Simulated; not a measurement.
# PdPtF6, a composed functional +U: a self-consistent calculation at fixed positions

Program: an electronic-structure code (development build), plane waves with its own PAW datasets. The cell is strained, with displaced atoms. It was generated, and needn't be a real material.

## Input

Lengths are in Å, energies in eV and positions fractional. Keys for the starting density, mixing and convergence are left out.

```yaml
crystal:
  lattice:
    - [4.986273, -0.0731, 0.001567]
    - [-2.556443, 4.524121, 0.020454]
    - [0.043689, -2.968483, 4.723705]
  atoms:
    - { symbol: Pd, position: [0.975563, 0.975972, 0.986627] }
    - { symbol: Pt, position: [0.500123, 0.006964, 0.508735] }
    - { symbol: F, position: [0.246837, 0.159926, 0.74002] }
    - { symbol: F, position: [0.585218, 0.849917, 0.751918] }
    - { symbol: F, position: [0.889396, 0.421166, 0.72859] }
    - { symbol: F, position: [0.69812, 0.78348, 0.233652] }
    - { symbol: F, position: [0.432847, 0.167123, 0.243243] }
    - { symbol: F, position: [0.079935, 0.541625, 0.277506] }
kpoints:
  mp_grid: { grid: [4, 5, 4], shift: [0.5, 0.0, 0.0] }
magnetization:
  spin_polarized: false
scf:
  occupations: { method: gaussian, width: 0.033 }
  lower_state_search: "off"
hamiltonian:
  pseudopotentials: { kind: paw }
  xc: { exchange: { rpbe: 0.65, pbe: 0.35 }, correlation: pbesol }
  hubbard:
    projectors: all-electron-ortho-atomic
    sites: [{ species: Pd, l: d, u_eff: 0.63 }]
basis:
  ecutwfc: 420
```

## Result

- Free energy: -24393.7724 eV per cell, -3049.2216 eV per atom (its zero depends on the PAW datasets)
- Energy extrapolated to zero smearing: -24393.7697 eV per cell
- Valence electrons: 78
- k-points at the start of the run: 40
- Spin: not polarised

Electrons near each atom are the smooth valence density's integral over a sphere (radii in Å: Pd 1.40, Pt 1.40, F 0.96). The spheres may overlap, only waves up to 11 Å⁻¹ are summed, and the values aren't ionic charges.

| Atom | Electrons |
|---|---|
| Pd 1 | 17.00 |
| Pt 2 | 17.34 |
| F 3 | 6.68 |
| F 4 | 6.69 |
| F 5 | 6.77 |
| F 6 | 6.65 |
| F 7 | 6.62 |
| F 8 | 6.67 |

Eigenvalues of the Hubbard occupation matrices (for one spin):

- Pd 1 4d: 0.47 0.83 0.98 0.98 0.99

Long-wave Fourier components of the smooth valence density, as the integral over the cell of the density times exp(-iG·r), in electrons:

| h k l | d, Å | Re | Im |
|---|---|---|---|
| 0 0 1 | 4.738 | -0.82 | 1.99 |
| 0 1 -1 | 4.266 | -2.88 | -1.41 |
| 1 -1 0 | 4.218 | -2.04 | -0.34 |
| 1 0 0 | 4.126 | -2.03 | 3.38 |
| 0 1 0 | 3.810 | 25.5 | 0.62 |
| 1 -1 1 | 3.741 | 24.4 | 1.21 |
| 1 0 -1 | 3.674 | 23.9 | 0.75 |
| 1 -1 -1 | 2.773 | 24.9 | 0.35 |
| 0 1 -2 | 2.772 | 21.5 | 2.44 |
| 1 0 1 | 2.748 | 17.9 | 4.20 |
| 1 -2 1 | 2.598 | 7.75 | -0.18 |
| 1 1 -1 | 2.533 | 4.33 | 0.59 |
| 2 -1 0 | 2.492 | 2.30 | 0.56 |
| 0 1 1 | 2.412 | 6.26 | 6.05 |

This state isn't known to be the ground state.
